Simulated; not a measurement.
# Ga2Se4Cd, LDA with spin-orbit coupling: a self-consistent calculation at fixed positions

Program: an electronic-structure code (development build), plane waves with its own PAW datasets. The cell is a known structure type with other elements put in, then strained and with its atoms displaced. It was generated, and needn't be a real material.

## Input

Lengths are in Å, energies in eV and positions fractional. Keys for the starting density, mixing and convergence are left out.

```yaml
crystal:
  lattice:
    - [0.034992, 5.670326, -0.072085]
    - [6.021305, 0.034992, -0.030419]
    - [3.056837, 2.920644, -5.537304]
  atoms:
    - { symbol: Ga, position: [0.742033, 0.253044, 0.489773] }
    - { symbol: Se, position: [0.359862, 0.367193, 0.756394] }
    - { symbol: Se, position: [0.618782, 0.121548, 0.252858] }
    - { symbol: Se, position: [0.871369, 0.87408, 0.752261] }
    - { symbol: Se, position: [0.12851, 0.62796, 0.248513] }
    - { symbol: Ga, position: [0.49029, 0.495696, 0.007936] }
    - { symbol: Cd, position: [0.00664, 0.013217, 0.992401] }
kpoints:
  mp_grid: { grid: [4, 4, 4], shift: [0.5, 0.5, 0.5] }
magnetization:
  noncollinear: true
  spin_orbit: true
scf:
  occupations: { method: fermi_dirac }
hamiltonian:
  pseudopotentials: { kind: paw_fr }
  xc: lda
basis:
  ecutwfc: 420
```

## Result

- Free energy: -37071.2648 eV per cell, -5295.8950 eV per atom (its zero depends on the PAW datasets)
- Energy extrapolated to zero smearing: -37071.2647 eV per cell
- Valence electrons: 110
- k-points at the start of the run: 32
- Spin: spinor wavefunctions, with every site's spin moment under 0.01 μB

Electrons near each atom are the smooth valence density's integral over a sphere (radii in Å: Ga 1.40, Se 1.40, Cd 1.40). The spheres may overlap, only waves up to 11 Å⁻¹ are summed, and the values aren't ionic charges.

| Atom | Electrons |
|---|---|
| Ga 1 | 12.00 |
| Se 2 | 15.13 |
| Se 3 | 15.07 |
| Se 4 | 15.02 |
| Se 5 | 15.05 |
| Ga 6 | 12.02 |
| Cd 7 | 19.09 |

Long-wave Fourier components of the smooth valence density, as its integral over the cell times exp(-iG·r), in electrons:

| h k l | d, Å | Re | Im |
|---|---|---|---|
| 0 0 1 | 5.484 | 18.0 | -0.43 |
| 0 1 1 | 5.301 | 5.83 | 10.8 |
| 0 1 0 | 5.256 | 6.59 | -12.9 |
| 1 0 1 | 5.088 | 7.33 | -10.2 |
| 1 0 0 | 4.985 | 5.54 | 8.31 |
| 1 1 1 | 4.152 | 15.8 | -3.20 |
| 1 -1 0 | 4.103 | 15.7 | 0.92 |
| 1 1 2 | 3.351 | 34.1 | -45.6 |
| 1 -1 1 | 3.303 | 32.9 | 48.6 |
| 1 1 0 | 3.271 | 30.7 | 45.1 |
| 1 -1 -1 | 3.268 | 34.6 | -45.1 |
| 0 1 2 | 3.139 | 5.88 | -8.12 |
| 0 1 -1 | 3.111 | 4.24 | 6.46 |
| 1 0 2 | 3.108 | 2.85 | 10.2 |

This state isn't known to be the ground state.
